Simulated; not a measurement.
# Ce2O6B2, a composed functional: a self-consistent calculation at fixed positions

Program: an electronic-structure code (development build), plane waves with its own PAW datasets. The cell is a slab in vacuum. It was generated, and needn't be a real material.

## Input

Lengths are in Å, energies in eV and positions fractional. Keys for the starting density, mixing and convergence are left out.

```yaml
crystal:
  lattice:
    - [4.101125, 0.0, 0.0]
    - [-1.875786, 5.832446, 0.0]
    - [0.0, 0.0, 20.89914023]
  atoms:
    - { symbol: Ce, position: [0.61836, 0.768282, 0.4770375], spin: 1.0 }
    - { symbol: Ce, position: [0.387877, 0.203493, 0.59327295], spin: 1.0 }
    - { symbol: O, position: [0.296005, 0.368075, 0.47557894], spin: 0.0 }
    - { symbol: O, position: [0.707457, 0.61817, 0.5932847], spin: 0.0 }
    - { symbol: B, position: [0.003687, 0.212695, 0.4755326], spin: 0.0 }
    - { symbol: B, position: [0.022056, 0.779126, 0.59243682], spin: 0.0 }
    - { symbol: O, position: [0.868134, 0.19527, 0.4234898], spin: 0.0 }
    - { symbol: O, position: [0.162754, 0.814706, 0.53670093], spin: 0.0 }
    - { symbol: O, position: [0.141214, 0.808175, 0.4067153], spin: 0.0 }
    - { symbol: O, position: [0.871076, 0.156846, 0.52971933], spin: 0.0 }
kpoints:
  mp_grid: { grid: [5, 3, 1], shift: [0.0, 0.5, 0.0] }
magnetization:
  spin_polarized: true
scf:
  occupations: { method: fermi_dirac }
hamiltonian:
  pseudopotentials: { kind: paw }
  xc:
    exchange: { pbe: { weight: 1.0, kappa: 1.07, mu: 0.2359 } }
    correlation: pbesol
efield:
  axis: 3
  dipole_correction: true
basis:
  ecutwfc: 420
```

## Result

- Free energy: -16962.2769 eV per cell, -1696.2277 eV per atom (its zero depends on the PAW datasets)
- Energy extrapolated to zero smearing: -16962.1550 eV per cell
- Valence electrons: 66
- k-points at the start of the run: 8
- Spin: collinear
- Total spin moment of the cell: about 0.0 μB

Electrons near each atom are the smooth valence density's integral over a sphere (radii in Å: Ce 1.40, O 0.95, B 1.15). The spheres may overlap, only waves up to 11 Å⁻¹ are summed, and the values aren't ionic charges. The spin moments are the program's own, from other spheres that don't overlap.

| Atom | Electrons | Spin moment, μB |
|---|---|---|
| Ce 1 | 9.20 | 0.34 |
| Ce 2 | 9.31 | 0.82 |
| O 3 | 5.90 | -0.05 |
| O 4 | 5.82 | -0.03 |
| B 5 | 7.28 | 0.00 |
| B 6 | 4.88 | -0.02 |
| O 7 | 5.87 | -0.14 |
| O 8 | 5.97 | -0.02 |
| O 9 | 5.34 | -0.69 |
| O 10 | 6.01 | -0.01 |

Long-wave Fourier components of the smooth valence density, as its integral over the cell times exp(-iG·r), in electrons:

| h k l | d, Å | Re | Im |
|---|---|---|---|
| 0 0 1 | 20.899 | -59.5 | 4.58 |
| 0 0 2 | 10.450 | 42.6 | -6.67 |
| 0 0 3 | 6.966 | -21.6 | 5.38 |
| 0 1 0 | 5.832 | 5.93 | 0.59 |
| 0 1 1 | 5.618 | -4.01 | -1.67 |
| 0 1 -1 | 5.618 | -6.69 | 0.70 |
| 0 0 4 | 5.225 | 3.48 | -1.76 |
| 0 1 2 | 5.093 | 2.06 | 1.91 |
| 0 1 -2 | 5.093 | 5.69 | -1.49 |
| 0 1 3 | 4.472 | -1.03 | -0.96 |
| 0 1 -3 | 4.472 | -3.11 | 1.15 |
| 0 0 5 | 4.180 | 7.28 | -2.07 |
| 1 0 0 | 3.904 | 3.82 | -0.99 |
| 0 1 4 | 3.892 | 1.13 | -1.17 |

This state isn't known to be the ground state. An open f shell has many self-consistent states, and a run often ends in a higher one.
